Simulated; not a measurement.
# La4Au2O8, a composed functional: a self-consistent calculation at fixed positions

Program: an electronic-structure code (development build), plane waves with its own PAW datasets. The cell is a known structure type with other elements put in, at an estimated volume. It was generated, and needn't be a real material.

## Input

Lengths are in Å, energies in eV and positions fractional. Keys for the starting density, mixing and convergence are left out.

```yaml
crystal:
  lattice:
    - [-5.483426, 0.0, 0.0]
    - [0.0, -5.446911, 0.0]
    - [0.0, 2.723455, 6.669169]
  atoms:
    - { symbol: La, position: [0.993, 0.362, 0.724] }
    - { symbol: La, position: [0.507, 0.862, 0.724] }
    - { symbol: La, position: [0.493, 0.138, 0.276] }
    - { symbol: La, position: [0.007, 0.638, 0.276] }
    - { symbol: Au, position: [0.0, 0.0, 0.0] }
    - { symbol: Au, position: [0.5, 0.5, 0.0] }
    - { symbol: O, position: [0.75, 0.757, 0.014] }
    - { symbol: O, position: [0.25, 0.743, 0.986] }
    - { symbol: O, position: [0.25, 0.243, 0.986] }
    - { symbol: O, position: [0.75, 0.257, 0.014] }
    - { symbol: O, position: [0.031, 0.187, 0.374] }
    - { symbol: O, position: [0.469, 0.687, 0.374] }
    - { symbol: O, position: [0.531, 0.313, 0.626] }
    - { symbol: O, position: [0.969, 0.813, 0.626] }
kpoints:
  mp_grid: { grid: [4, 4, 3], shift: [0.0, 0.0, 0.0] }
magnetization:
  spin_polarized: false
scf:
  occupations: { method: fermi_dirac }
  lower_state_search: "off"
hamiltonian:
  pseudopotentials: { kind: paw }
  xc: { exchange: b88, correlation: pbe }
basis:
  ecutwfc: 420
```

## Result

- Free energy: -56035.6116 eV per cell, -4002.5437 eV per atom (its zero depends on the PAW datasets)
- Energy extrapolated to zero smearing: -56035.5674 eV per cell
- Valence electrons: 130
- k-points at the start of the run: 21
- Spin: not polarised

Electrons near each atom are the smooth valence density's integral over a sphere (radii in Å: La 1.40, Au 1.40, O 0.95). The spheres may overlap, only waves up to 11 Å⁻¹ are summed, and the values aren't ionic charges.

| Atom | Electrons |
|---|---|
| La 1 | 8.20 |
| La 2 | 8.20 |
| La 3 | 8.20 |
| La 4 | 8.20 |
| Au 5 | 18.83 |
| Au 6 | 18.83 |
| O 7 | 5.84 |
| O 8 | 5.84 |
| O 9 | 5.84 |
| O 10 | 5.84 |
| O 11 | 5.60 |
| O 12 | 5.60 |
| O 13 | 5.60 |
| O 14 | 5.60 |

Long-wave Fourier components of the smooth valence density, as its integral over the cell times exp(-iG·r), in electrons:

| h k l | d, Å | Re | Im |
|---|---|---|---|
| 0 0 1 | 6.669 | 34.9 | 0.00 |
| 1 0 1 | 4.236 | -2.23 | 0.00 |
| 1 0 -1 | 4.236 | 2.23 | 0.00 |
| 1 1 0 | 3.712 | 20.8 | 0.00 |
| 1 1 -1 | 3.712 | 20.8 | 0.00 |
| 1 -1 0 | 3.712 | 20.8 | 0.00 |
| 1 -1 1 | 3.712 | 20.8 | 0.00 |
| 0 0 2 | 3.335 | 25.9 | 0.00 |
| 1 1 1 | 2.917 | 19.6 | 0.00 |
| 1 1 -2 | 2.917 | 19.6 | 0.00 |
| 1 -1 2 | 2.917 | 19.6 | 0.00 |
| 1 -1 -1 | 2.917 | 19.6 | 0.00 |
| 1 0 2 | 2.849 | 6.71 | 0.00 |
| 1 0 -2 | 2.849 | -6.71 | 0.00 |

This state isn't known to be the ground state.
